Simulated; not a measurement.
# PdRb2Br6, PBEsol with spin-orbit coupling: a self-consistent calculation at fixed positions

Program: an electronic-structure code (development build), plane waves with its own PAW datasets. The cell matches entry 1010637 of the Crystallography Open Database, at 1.041 times its volume per atom.

## Input

Lengths are in Å, energies in eV and positions fractional. Keys for the starting density, mixing and convergence are left out.

```yaml
crystal:
  lattice:
    - [0.0, 5.077779, 5.077779]
    - [5.077779, 0.0, 5.077779]
    - [5.077779, 5.077779, 0.0]
  atoms:
    - { symbol: Pd, position: [0.0, 0.0, 0.0] }
    - { symbol: Rb, position: [0.25, 0.25, 0.25] }
    - { symbol: Rb, position: [0.75, 0.75, 0.75] }
    - { symbol: Br, position: [0.75, 0.25, 0.25] }
    - { symbol: Br, position: [0.25, 0.75, 0.25] }
    - { symbol: Br, position: [0.25, 0.75, 0.75] }
    - { symbol: Br, position: [0.75, 0.25, 0.75] }
    - { symbol: Br, position: [0.25, 0.25, 0.75] }
    - { symbol: Br, position: [0.75, 0.75, 0.25] }
kpoints:
  mp_grid: { grid: [3, 3, 3], shift: [0.0, 0.0, 0.0] }
magnetization:
  noncollinear: true
  spin_orbit: true
scf:
  occupations: { method: fermi_dirac }
hamiltonian:
  pseudopotentials: { kind: paw_fr }
  xc: pbesol
basis:
  ecutwfc: 420
```

## Result

- Free energy: -29773.3539 eV per cell, -3308.1504 eV per atom (its zero depends on the PAW datasets)
- Energy extrapolated to zero smearing: -29773.3251 eV per cell
- Valence electrons: 78
- k-points at the start of the run: 4
- Spin: spinor wavefunctions, with every site's spin moment under 0.01 μB

Electrons near each atom are the smooth valence density's integral over a sphere (radii in Å: Pd 1.40, Rb 1.40, Br 1.40). The spheres may overlap, only waves up to 11 Å⁻¹ are summed, and the values aren't ionic charges.

| Atom | Electrons |
|---|---|
| Pd 1 | 17.22 |
| Rb 2 | 7.45 |
| Rb 3 | 7.45 |
| Br 4 | 6.01 |
| Br 5 | 6.01 |
| Br 6 | 6.01 |
| Br 7 | 6.01 |
| Br 8 | 6.01 |
| Br 9 | 6.01 |

Long-wave Fourier components of the smooth valence density, as its integral over the cell times exp(-iG·r), in electrons:

| h k l | d, Å | Re | Im |
|---|---|---|---|
| 0 0 1 | 5.863 | 15.8 | 0.00 |
| 0 1 0 | 5.863 | 15.8 | 0.00 |
| 1 0 0 | 5.863 | 15.8 | 0.00 |
| 1 1 1 | 5.863 | 15.8 | 0.00 |
| 0 1 1 | 5.078 | 12.2 | 0.00 |
| 1 0 1 | 5.078 | 12.2 | 0.00 |
| 1 1 0 | 5.078 | 12.2 | 0.00 |
| 0 1 -1 | 3.591 | 15.4 | 0.00 |
| 1 0 -1 | 3.591 | 15.4 | 0.00 |
| 1 1 2 | 3.591 | 15.4 | 0.00 |
| 1 2 1 | 3.591 | 15.4 | 0.00 |
| 1 -1 0 | 3.591 | 15.4 | 0.00 |
| 2 1 1 | 3.591 | 15.4 | 0.00 |
| 0 1 2 | 3.062 | 11.7 | 0.00 |

This state isn't known to be the ground state.
